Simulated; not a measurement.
# PtF4, r2SCAN: a self-consistent calculation at fixed positions

Program: an electronic-structure code (development build), plane waves with its own PAW datasets. The system is an isolated atom, molecule or cluster in a periodic box.

## Input

Lengths are in Å, energies in eV and positions fractional. Keys for the starting density, mixing and convergence are left out.

```yaml
crystal:
  lattice:
    - [10.154541, 0.0, 0.0]
    - [0.0, 10.422717, 0.0]
    - [0.0, 0.0, 9.927144]
  atoms:
    - { symbol: Pt, position: [0.475443448, 0.506488061, 0.552057653] }
    - { symbol: F, position: [0.635160172, 0.467822939, 0.626802938] }
    - { symbol: F, position: [0.392068636, 0.644547481, 0.608444479] }
    - { symbol: F, position: [0.364839828, 0.355452519, 0.570377948] }
    - { symbol: F, position: [0.506303111, 0.523107985, 0.373197062] }
kpoints:
  mp_grid: { grid: [1, 1, 1], shift: [0.0, 0.0, 0.0] }
magnetization:
  spin_polarized: false
scf:
  occupations: { method: fermi_dirac }
  lower_state_search: "off"
hamiltonian:
  pseudopotentials: { kind: paw }
  xc: r2scan
basis:
  ecutwfc: 500
```

## Result

- Free energy: -15766.3047 eV per cell, -3153.2609 eV per atom (its zero depends on the PAW datasets)
- Energy extrapolated to zero smearing: -15766.1487 eV per cell
- Valence electrons: 46
- k-points at the start of the run: 1
- Spin: not polarised

Electrons near each atom are the smooth valence density's integral over a sphere (radii in Å: Pt 1.40, F 0.96). The spheres may overlap, only waves up to 11 Å⁻¹ are summed, and the values aren't ionic charges.

| Atom | Electrons |
|---|---|
| Pt 1 | 17.81 |
| F 2 | 6.72 |
| F 3 | 6.78 |
| F 4 | 6.66 |
| F 5 | 6.73 |

Long-wave Fourier components of the smooth valence density, as its integral over the cell times exp(-iG·r), in electrons:

| h k l | d, Å | Re | Im |
|---|---|---|---|
| 0 1 0 | 10.423 | -38.9 | 0.20 |
| 1 0 0 | 10.155 | -37.9 | -6.66 |
| 0 0 1 | 9.927 | -37.1 | 12.7 |
| 1 1 0 | 7.273 | 33.1 | 1.59 |
| 1 -1 0 | 7.273 | 32.4 | 4.22 |
| 0 1 1 | 7.188 | 31.7 | -9.01 |
| 0 1 -1 | 7.188 | 30.9 | 9.81 |
| 1 0 1 | 7.099 | 32.9 | -2.09 |
| 1 0 -1 | 7.099 | 28.6 | 15.1 |
| 1 1 1 | 5.867 | -26.7 | 4.71 |
| 1 1 -1 | 5.867 | -25.8 | -10.1 |
| 1 -1 1 | 5.867 | -27.1 | 1.13 |
| 1 -1 -1 | 5.867 | -26.5 | -9.12 |
| 0 2 0 | 5.211 | 23.4 | -0.42 |

This state isn't known to be the ground state.
